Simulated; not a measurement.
# La3GaBr3, a composed functional: a self-consistent calculation at fixed positions

Program: an electronic-structure code (development build), plane waves with its own PAW datasets. The cell is a known structure type with other elements put in, then strained and with its atoms displaced. It was generated, and needn't be a real material.

## Input

Lengths are in Å, energies in eV and positions fractional. Keys for the starting density, mixing and convergence are left out.

```yaml
crystal:
  lattice:
    - [6.088944, 0.073033, 0.021479]
    - [0.073033, 5.951681, 0.011824]
    - [0.021479, 0.011824, 6.09372]
  atoms:
    - { symbol: La, position: [0.493254, 0.547272, 0.003955] }
    - { symbol: La, position: [0.984938, 0.482424, 0.511996] }
    - { symbol: La, position: [0.511143, 0.994571, 0.490404] }
    - { symbol: Ga, position: [0.516133, 0.508875, 0.487307] }
    - { symbol: Br, position: [0.544087, 0.997499, 0.97218] }
    - { symbol: Br, position: [0.999862, 0.509789, 0.988884] }
    - { symbol: Br, position: [0.992289, 0.987691, 0.506636] }
kpoints:
  mp_grid: { grid: [3, 3, 3], shift: [0.0, 0.5, 0.0] }
magnetization:
  spin_polarized: false
scf:
  occupations: { method: gaussian, width: 0.0288 }
  lower_state_search: "off"
hamiltonian:
  pseudopotentials: { kind: paw }
  xc: { exchange: { rpw86: 0.85, slater: 0.15 }, correlation: lda }
basis:
  ecutwfc: 420
```

## Result

- Free energy: -31317.0271 eV per cell, -4473.8610 eV per atom (its zero depends on the PAW datasets)
- Energy extrapolated to zero smearing: -31317.0258 eV per cell
- Valence electrons: 67
- k-points at the start of the run: 14
- Spin: not polarised

Electrons near each atom are the smooth valence density's integral over a sphere (radii in Å: La 1.40, Ga 1.40, Br 1.40). The spheres may overlap, only waves up to 11 Å⁻¹ are summed, and the values aren't ionic charges.

| Atom | Electrons |
|---|---|
| La 1 | 8.29 |
| La 2 | 8.27 |
| La 3 | 8.27 |
| Ga 4 | 12.26 |
| Br 5 | 6.25 |
| Br 6 | 6.20 |
| Br 7 | 6.22 |

Long-wave Fourier components of the smooth valence density, as its integral over the cell times exp(-iG·r), in electrons:

| h k l | d, Å | Re | Im |
|---|---|---|---|
| 0 0 1 | 6.094 | -14.6 | 0.59 |
| 1 0 0 | 6.088 | -14.3 | 4.09 |
| 0 1 0 | 5.950 | -14.1 | 3.33 |
| 1 0 1 | 4.322 | 0.01 | 0.23 |
| 1 1 0 | 4.308 | -0.06 | -2.38 |
| 1 0 -1 | 4.292 | 0.38 | -3.06 |
| 0 1 1 | 4.265 | 0.34 | 2.57 |
| 0 1 -1 | 4.249 | 0.14 | 0.91 |
| 1 -1 0 | 4.205 | 0.05 | 3.29 |
| 1 1 1 | 3.530 | -5.99 | 0.07 |
| 1 1 -1 | 3.505 | -5.44 | 3.52 |
| 1 -1 1 | 3.464 | -5.96 | 0.73 |
| 1 -1 -1 | 3.457 | -5.71 | 4.14 |
| 0 0 2 | 3.047 | 30.2 | 2.36 |

This state isn't known to be the ground state.
